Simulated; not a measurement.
# Cl10Pa2, PBE with spin-orbit coupling: a self-consistent calculation at fixed positions

Program: an electronic-structure code (development build), plane waves with its own PAW datasets. The cell matches entry 2310374 of the Crystallography Open Database, at 1.032 times its volume per atom.

## Input

Lengths are in Å, energies in eV and positions fractional. Keys for the starting density, mixing and convergence are left out.

```yaml
crystal:
  lattice:
    - [4.026841, 5.734585, 0.0]
    - [4.026841, -5.734585, 0.0]
    - [2.24336, 0.0, -8.144465]
  atoms:
    - { symbol: Cl, position: [0.2885, 0.7115, 0.75] }
    - { symbol: Cl, position: [0.7115, 0.2885, 0.25] }
    - { symbol: Cl, position: [0.3818, 0.2544, 0.6635] }
    - { symbol: Cl, position: [0.7456, 0.6182, 0.8365] }
    - { symbol: Cl, position: [0.6182, 0.7456, 0.3365] }
    - { symbol: Cl, position: [0.2544, 0.3818, 0.1635] }
    - { symbol: Cl, position: [0.1234, 0.8654, 0.4376] }
    - { symbol: Cl, position: [0.1346, 0.8766, 0.0624] }
    - { symbol: Cl, position: [0.8766, 0.1346, 0.5624] }
    - { symbol: Cl, position: [0.8654, 0.1234, 0.9376] }
    - { symbol: Pa, position: [0.0717, 0.9283, 0.75] }
    - { symbol: Pa, position: [0.9283, 0.0717, 0.25] }
kpoints:
  mp_grid: { grid: [3, 3, 3], shift: [0.0, 0.0, 0.0] }
magnetization:
  noncollinear: true
  spin_orbit: true
scf:
  occupations: { method: fermi_dirac, width: 0.017 }
hamiltonian:
  pseudopotentials: { kind: paw_fr }
  xc: pbe
total_charge: 1
basis:
  ecutwfc: 420
```

## Result

- Free energy: -38272.1472 eV per cell, -3189.3456 eV per atom (its zero depends on the PAW datasets)
- Energy extrapolated to zero smearing: -38272.1372 eV per cell
- Valence electrons: 95
- k-points at the start of the run: 10
- Spin: spinor wavefunctions, with every site's spin moment under 0.01 μB

Electrons near each atom are the smooth valence density's integral over a sphere (radii in Å: Cl 1.28, Pa 1.40). The spheres may overlap, only waves up to 11 Å⁻¹ are summed, and the values aren't ionic charges.

| Atom | Electrons |
|---|---|
| Cl 1 | 6.16 |
| Cl 2 | 6.16 |
| Cl 3 | 6.18 |
| Cl 4 | 6.18 |
| Cl 5 | 6.18 |
| Cl 6 | 6.18 |
| Cl 7 | 6.18 |
| Cl 8 | 6.18 |
| Cl 9 | 6.18 |
| Cl 10 | 6.18 |
| Pa 11 | 9.66 |
| Pa 12 | 9.66 |

Long-wave Fourier components of the smooth valence density, as its integral over the cell times exp(-iG·r), in electrons:

| h k l | d, Å | Re | Im |
|---|---|---|---|
| 0 1 0 | 6.430 | 22.2 | 0.00 |
| 1 0 0 | 6.430 | 22.2 | 0.00 |
| 1 -1 0 | 5.735 | 16.1 | 0.00 |
| 0 1 1 | 5.692 | -13.4 | 0.00 |
| 1 0 1 | 5.692 | 13.4 | 0.00 |
| 1 -1 1 | 4.689 | 12.7 | 0.00 |
| 1 -1 -1 | 4.689 | -12.7 | 0.00 |
| 0 1 -1 | 4.580 | 5.07 | 0.00 |
| 1 0 -1 | 4.580 | -5.07 | 0.00 |
| 0 0 2 | 4.072 | -19.0 | 0.00 |
| 1 1 0 | 3.882 | 28.3 | 0.00 |
| 0 1 2 | 3.844 | -11.4 | 0.00 |
| 1 0 2 | 3.844 | -11.4 | 0.00 |
| 1 -2 0 | 3.430 | -6.89 | 0.00 |

This state isn't known to be the ground state.
